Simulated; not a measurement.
# Ir6Hf2B7, PBE: a self-consistent calculation at fixed positions

Program: an electronic-structure code (development build), plane waves with its own PAW datasets. The cell is a crystal's, with a point defect. It was generated, and needn't be a real material.

## Input

Lengths are in Å, energies in eV and positions fractional. Keys for the starting density, mixing and convergence are left out.

```yaml
crystal:
  lattice:
    - [7.642924, -0.052514, 0.071766]
    - [-3.866941, 6.570132, -0.020134]
    - [0.033154, 0.008401, 3.504341]
  atoms:
    - { symbol: Ir, position: [0.080705, 0.324131, 0.257593] }
    - { symbol: Ir, position: [0.743393, 0.076127, 0.733956] }
    - { symbol: Ir, position: [0.671342, 0.746192, 0.266163] }
    - { symbol: Ir, position: [0.920069, 0.662807, 0.77281] }
    - { symbol: Ir, position: [0.245221, 0.913389, 0.260602] }
    - { symbol: Ir, position: [0.344976, 0.276453, 0.756946] }
    - { symbol: Hf, position: [0.341853, 0.662883, 0.750515] }
    - { symbol: Hf, position: [0.674321, 0.349388, 0.226075] }
    - { symbol: B, position: [0.015966, 0.008959, 0.99527] }
    - { symbol: B, position: [0.997368, 0.990681, 0.514192] }
    - { symbol: B, position: [0.390797, 0.428418, 0.237796] }
    - { symbol: B, position: [0.959693, 0.394781, 0.776257] }
    - { symbol: B, position: [0.559682, 0.963948, 0.258048] }
    - { symbol: B, position: [0.045041, 0.597081, 0.230315] }
    - { symbol: B, position: [0.447298, 0.042669, 0.734987] }
kpoints:
  mp_grid: { grid: [3, 3, 5], shift: [0.0, 0.5, 0.5] }
magnetization:
  spin_polarized: false
scf:
  occupations: { method: fermi_dirac }
  lower_state_search: "off"
hamiltonian:
  pseudopotentials: { kind: paw }
  xc: pbe
basis:
  ecutwfc: 420
```

## Result

- Free energy: -104152.2216 eV per cell, -6943.4814 eV per atom (its zero depends on the PAW datasets)
- Energy extrapolated to zero smearing: -104152.1357 eV per cell
- Valence electrons: 175
- k-points at the start of the run: 23
- Spin: not polarised

Electrons near each atom are the smooth valence density's integral over a sphere (radii in Å: Ir 1.40, Hf 1.40, B 1.15). The spheres may overlap, only waves up to 11 Å⁻¹ are summed, and the values aren't ionic charges.

| Atom | Electrons |
|---|---|
| Ir 1 | 16.46 |
| Ir 2 | 16.45 |
| Ir 3 | 16.09 |
| Ir 4 | 16.33 |
| Ir 5 | 16.37 |
| Ir 6 | 16.39 |
| Hf 7 | 24.08 |
| Hf 8 | 24.14 |
| B 9 | 3.05 |
| B 10 | 3.07 |
| B 11 | 3.48 |
| B 12 | 3.23 |
| B 13 | 3.21 |
| B 14 | 3.28 |
| B 15 | 3.12 |

Long-wave Fourier components of the smooth valence density, as its integral over the cell times exp(-iG·r), in electrons:

| h k l | d, Å | Re | Im |
|---|---|---|---|
| 1 -1 0 | 6.639 | -10.0 | 1.30 |
| 1 0 0 | 6.559 | -9.91 | 0.20 |
| 0 1 0 | 6.543 | -13.7 | 0.21 |
| 2 -1 0 | 3.821 | 11.0 | -4.83 |
| 1 -2 0 | 3.811 | 7.50 | 4.25 |
| 1 1 0 | 3.766 | 10.1 | 0.43 |
| 0 0 1 | 3.504 | 1.86 | -1.30 |
| 2 -2 0 | 3.320 | -33.7 | 3.27 |
| 2 0 0 | 3.280 | -29.6 | 2.26 |
| 0 2 0 | 3.272 | -27.5 | 5.13 |
| 1 -1 1 | 3.117 | -20.2 | -6.76 |
| 1 0 1 | 3.115 | 17.3 | -0.64 |
| 0 1 1 | 3.095 | -19.4 | -1.34 |
| 0 1 -1 | 3.083 | 10.7 | -2.72 |

This state isn't known to be the ground state.
